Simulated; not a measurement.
# RbF3Fe, PBE0: a self-consistent calculation at fixed positions

Program: an electronic-structure code (development build), plane waves with its own PAW datasets. The cell is a known structure type with other elements put in, at an estimated volume. It was generated, and needn't be a real material.

## Input

Lengths are in Å, energies in eV and positions fractional. Keys for the starting density, mixing and convergence are left out.

```yaml
crystal:
  lattice:
    - [4.1990561, 0.0, 0.0]
    - [0.0, 4.1990561, 0.0]
    - [0.0, 0.0, 4.1990561]
  atoms:
    - { symbol: Rb, position: [0.0, 0.0, 0.0] }
    - { symbol: F, position: [0.5, 0.5, 0.0] }
    - { symbol: F, position: [0.0, 0.5, 0.5] }
    - { symbol: F, position: [0.5, 0.0, 0.5] }
    - { symbol: Fe, position: [0.5, 0.5, 0.5], spin: 4.0 }
kpoints:
  mp_grid: { grid: [4, 4, 4], shift: [0, 0, 0] }
magnetization:
  spin_polarized: true
scf:
  occupations: { method: gaussian, width: 0.0198 }
hamiltonian:
  pseudopotentials: { kind: paw }
  xc: pbe0
basis:
  ecutwfc: 420
```

## Result

- Free energy: -10178.5944 eV per cell, -2035.7189 eV per atom (its zero depends on the PAW datasets)
- Energy extrapolated to zero smearing: -10178.5944 eV per cell
- Valence electrons: 46
- k-points at the start of the run: 10
- Spin: collinear
- Total spin moment of the cell: about 4.0 μB

Electrons near each atom are the smooth valence density's integral over a sphere (radii in Å: Rb 1.40, F 0.96, Fe 1.40). The spheres may overlap, only waves up to 11 Å⁻¹ are summed, and the values aren't ionic charges. The spin moments are the program's own, from other spheres that don't overlap.

| Atom | Electrons | Spin moment, μB |
|---|---|---|
| Rb 1 | 7.48 | 0.00 |
| F 2 | 6.76 | 0.06 |
| F 3 | 6.75 | 0.05 |
| F 4 | 6.76 | 0.06 |
| Fe 5 | 15.22 | 3.53 |

Long-wave Fourier components of the smooth valence density, as its integral over the cell times exp(-iG·r), in electrons:

| h k l | d, Å | Re | Im |
|---|---|---|---|
| 0 0 1 | 4.199 | -13.5 | 0.00 |
| 0 1 0 | 4.199 | -13.5 | 0.00 |
| 1 0 0 | 4.199 | -13.4 | 0.00 |
| 0 1 1 | 2.969 | 9.94 | 0.00 |
| 0 1 -1 | 2.969 | 9.75 | 0.00 |
| 1 0 1 | 2.969 | 9.81 | 0.00 |
| 1 0 -1 | 2.969 | 9.81 | 0.00 |
| 1 1 0 | 2.969 | 9.81 | 0.00 |
| 1 -1 0 | 2.969 | 9.81 | 0.00 |
| 1 1 1 | 2.424 | 7.42 | 0.00 |
| 1 1 -1 | 2.424 | 7.55 | 0.00 |
| 1 -1 1 | 2.424 | 7.55 | 0.00 |
| 1 -1 -1 | 2.424 | 7.42 | 0.00 |
| 0 0 2 | 2.099 | 23.7 | 0.00 |

This state isn't known to be the ground state. A hybrid can settle in a wrong state on a partly filled d or f shell, so these values are doubtful.
